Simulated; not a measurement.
# CaSi6, a composed functional: a self-consistent calculation at fixed positions

Program: an electronic-structure code (development build), plane waves with its own PAW datasets. The cell is a known structure type with other elements put in, at an estimated volume, with no exact symmetry. It was generated, and needn't be a real material.

## Input

Lengths are in Å, energies in eV and positions fractional. Keys for the starting density, mixing and convergence are left out.

```yaml
crystal:
  lattice:
    - [4.93843833, 0.02042588, 0.03375861]
    - [0.02042588, 4.87168183, 0.0492727]
    - [0.03375861, 0.0492727, 4.90057857]
  atoms:
    - { symbol: Ca, position: [0.511662, 0.499219, 0.484163] }
    - { symbol: Si, position: [0.039066, 0.000424, 0.301159] }
    - { symbol: Si, position: [0.978545, 0.998759, 0.712079] }
    - { symbol: Si, position: [0.332074, 0.987251, 0.991119] }
    - { symbol: Si, position: [0.729612, 0.983167, 0.039575] }
    - { symbol: Si, position: [0.985246, 0.278928, 0.993886] }
    - { symbol: Si, position: [0.018758, 0.72215, 0.03125] }
kpoints:
  mp_grid: { grid: [2, 2, 2], shift: [0, 0, 0] }
magnetization:
  spin_polarized: false
scf:
  occupations: { method: fermi_dirac, width: 0.091 }
hamiltonian:
  pseudopotentials: { kind: paw }
  xc:
    exchange: pbe
    correlation: pbe
    exx: { coeff: 0.217, omega: 0.11 }
basis:
  ecutwfc: 420
```

## Result

The hybrid ran on the mesh above. Its free energy and density were then corrected to a 4×4×4 mesh, by adding the change that a PBE run showed between the two meshes.

- Free energy: -5617.7792 eV per cell, -802.5399 eV per atom (its zero depends on the PAW datasets)
- Valence electrons: 34
- k-points at the start of the run: 8
- Spin: not polarised

Electrons near each atom are the smooth valence density's integral over a sphere (radii in Å: Ca 1.40, Si 1.40). The spheres may overlap, only waves up to 11 Å⁻¹ are summed, and the values aren't ionic charges.

| Atom | Electrons |
|---|---|
| Ca 1 | 8.29 |
| Si 2 | 5.19 |
| Si 3 | 4.96 |
| Si 4 | 4.71 |
| Si 5 | 5.44 |
| Si 6 | 4.98 |
| Si 7 | 5.22 |

Long-wave Fourier components of the smooth valence density, as its integral over the cell times exp(-iG·r), in electrons:

| h k l | d, Å | Re | Im |
|---|---|---|---|
| 1 0 0 | 4.938 | 0.99 | 0.58 |
| 0 0 1 | 4.899 | 1.16 | -1.60 |
| 0 1 0 | 4.871 | 1.79 | 0.47 |
| 1 0 1 | 3.502 | 7.44 | 0.20 |
| 0 1 1 | 3.490 | 8.39 | 0.69 |
| 1 1 0 | 3.482 | 8.16 | -0.44 |
| 1 0 -1 | 3.455 | 7.61 | -0.64 |
| 1 -1 0 | 3.454 | 7.54 | -0.36 |
| 0 1 -1 | 3.420 | 7.42 | -0.07 |
| 1 1 1 | 2.871 | -6.24 | -0.01 |
| 1 -1 -1 | 2.829 | -6.20 | 1.14 |
| 1 -1 1 | 2.817 | -6.85 | 0.11 |
| 1 1 -1 | 2.807 | -6.23 | 0.96 |
| 2 0 0 | 2.469 | 6.19 | -0.46 |

This state isn't known to be the ground state.
